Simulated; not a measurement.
# F3FeSc, BLYP: a self-consistent calculation at fixed positions

Program: an electronic-structure code (development build), plane waves with its own PAW datasets. The cell is a known structure type with other elements put in, then strained and with its atoms displaced. It was generated, and needn't be a real material.

## Input

Lengths are in Å, energies in eV and positions fractional. Keys for the starting density, mixing and convergence are left out.

```yaml
crystal:
  lattice:
    - [3.883021, -0.03915, -0.022281]
    - [-0.03915, 3.935752, -0.020882]
    - [-0.022281, -0.020882, 3.822985]
  atoms:
    - { symbol: F, position: [0.997667, 0.504152, 0.53299] }
    - { symbol: F, position: [0.510623, 0.000462, 0.513582] }
    - { symbol: F, position: [0.484704, 0.496162, 0.004091] }
    - { symbol: Fe, position: [0.996007, 0.989972, 0.986408] }
    - { symbol: Sc, position: [0.499429, 0.479407, 0.492685] }
kpoints:
  mp_grid: { grid: [5, 5, 5], shift: [0.5, 0.0, 0.0] }
magnetization:
  spin_polarized: false
scf:
  occupations: { method: fermi_dirac, width: 0.0867 }
  lower_state_search: "off"
hamiltonian:
  pseudopotentials: { kind: paw }
  xc: blyp
basis:
  ecutwfc: 420
```

## Result

- Free energy: -9062.5720 eV per cell, -1812.5144 eV per atom (its zero depends on the PAW datasets)
- Energy extrapolated to zero smearing: -9062.4017 eV per cell
- Valence electrons: 48
- k-points at the start of the run: 63
- Spin: not polarised

Electrons near each atom are the smooth valence density's integral over a sphere (radii in Å: F 0.96, Fe 1.40, Sc 1.40). The spheres may overlap, only waves up to 11 Å⁻¹ are summed, and the values aren't ionic charges.

| Atom | Electrons |
|---|---|
| F 1 | 6.80 |
| F 2 | 6.79 |
| F 3 | 6.82 |
| Fe 4 | 15.09 |
| Sc 5 | 10.85 |

Long-wave Fourier components of the smooth valence density, as its integral over the cell times exp(-iG·r), in electrons:

| h k l | d, Å | Re | Im |
|---|---|---|---|
| 0 1 0 | 3.935 | -0.59 | -0.19 |
| 1 0 0 | 3.882 | -0.57 | 0.21 |
| 0 0 1 | 3.823 | -0.48 | 2.32 |
| 1 -1 0 | 2.792 | 11.7 | -0.67 |
| 0 1 -1 | 2.757 | 11.6 | 0.51 |
| 1 0 -1 | 2.740 | 11.7 | -2.57 |
| 1 1 0 | 2.736 | 11.5 | 2.77 |
| 0 1 1 | 2.727 | 11.2 | 1.89 |
| 1 0 1 | 2.708 | 11.5 | 1.32 |
| 1 -1 -1 | 2.255 | 18.1 | 1.30 |
| 1 -1 1 | 2.254 | 18.2 | -0.37 |
| 1 1 -1 | 2.242 | 18.1 | 1.20 |
| 1 1 1 | 2.208 | 17.8 | -0.44 |
| 0 2 0 | 1.968 | 24.1 | 2.04 |

This state isn't known to be the ground state.
